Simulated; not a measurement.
# Th2Sb4, PBE: a self-consistent calculation at fixed positions

Program: an electronic-structure code (development build), plane waves with its own PAW datasets. The cell is a known structure type with other elements put in, then strained and with its atoms displaced. It was generated, and needn't be a real material.

## Input

Lengths are in Å, energies in eV and positions fractional. Keys for the starting density, mixing and convergence are left out.

```yaml
crystal:
  lattice:
    - [2.509795, 4.317675, 0.00476]
    - [-2.486359, 4.304144, 0.003931]
    - [0.001279, 0.00774, 7.719027]
  atoms:
    - { symbol: Th, position: [0.015787, 0.974177, 0.242741] }
    - { symbol: Th, position: [0.988389, 0.995315, 0.743728] }
    - { symbol: Sb, position: [0.35274, 0.30291, 0.465717] }
    - { symbol: Sb, position: [0.691693, 0.647822, 0.965889] }
    - { symbol: Sb, position: [0.370525, 0.358991, 0.050603] }
    - { symbol: Sb, position: [0.657525, 0.670552, 0.550917] }
kpoints:
  mp_grid: { grid: [4, 4, 3], shift: [0.5, 0.0, 0.5] }
magnetization:
  spin_polarized: false
scf:
  occupations: { method: fermi_dirac, width: 0.0171 }
  lower_state_search: "off"
hamiltonian:
  pseudopotentials: { kind: paw }
  xc: pbe
basis:
  ecutwfc: 420
```

## Result

- Free energy: -52406.2708 eV per cell, -8734.3785 eV per atom (its zero depends on the PAW datasets)
- Energy extrapolated to zero smearing: -52406.2681 eV per cell
- Valence electrons: 84
- k-points at the start of the run: 24
- Spin: not polarised

Electrons near each atom are the smooth valence density's integral over a sphere (radii in Å: Th 1.40, Sb 1.40). The spheres may overlap, only waves up to 11 Å⁻¹ are summed, and the values aren't ionic charges.

| Atom | Electrons |
|---|---|
| Th 1 | 8.55 |
| Th 2 | 8.54 |
| Sb 3 | 13.21 |
| Sb 4 | 13.24 |
| Sb 5 | 13.28 |
| Sb 6 | 13.24 |

Long-wave Fourier components of the smooth valence density, as its integral over the cell times exp(-iG·r), in electrons:

| h k l | d, Å | Re | Im |
|---|---|---|---|
| 0 0 1 | 7.719 | 0.08 | 0.01 |
| 1 0 0 | 4.333 | -11.7 | 2.61 |
| 0 1 0 | 4.313 | -9.87 | 0.82 |
| 1 1 0 | 4.311 | -5.92 | 2.19 |
| 0 0 2 | 3.860 | 25.0 | -4.83 |
| 1 0 1 | 3.780 | -8.82 | 3.16 |
| 1 0 -1 | 3.776 | 11.1 | 1.14 |
| 1 1 1 | 3.767 | 13.4 | 0.41 |
| 0 1 1 | 3.766 | -12.9 | 1.44 |
| 0 1 -1 | 3.764 | 4.26 | 1.50 |
| 1 1 -1 | 3.760 | -5.97 | 2.62 |
| 1 0 2 | 2.884 | -22.7 | 4.17 |
| 1 0 -2 | 2.880 | -22.8 | -0.41 |
| 1 1 2 | 2.878 | -18.7 | -1.42 |

This state isn't known to be the ground state.
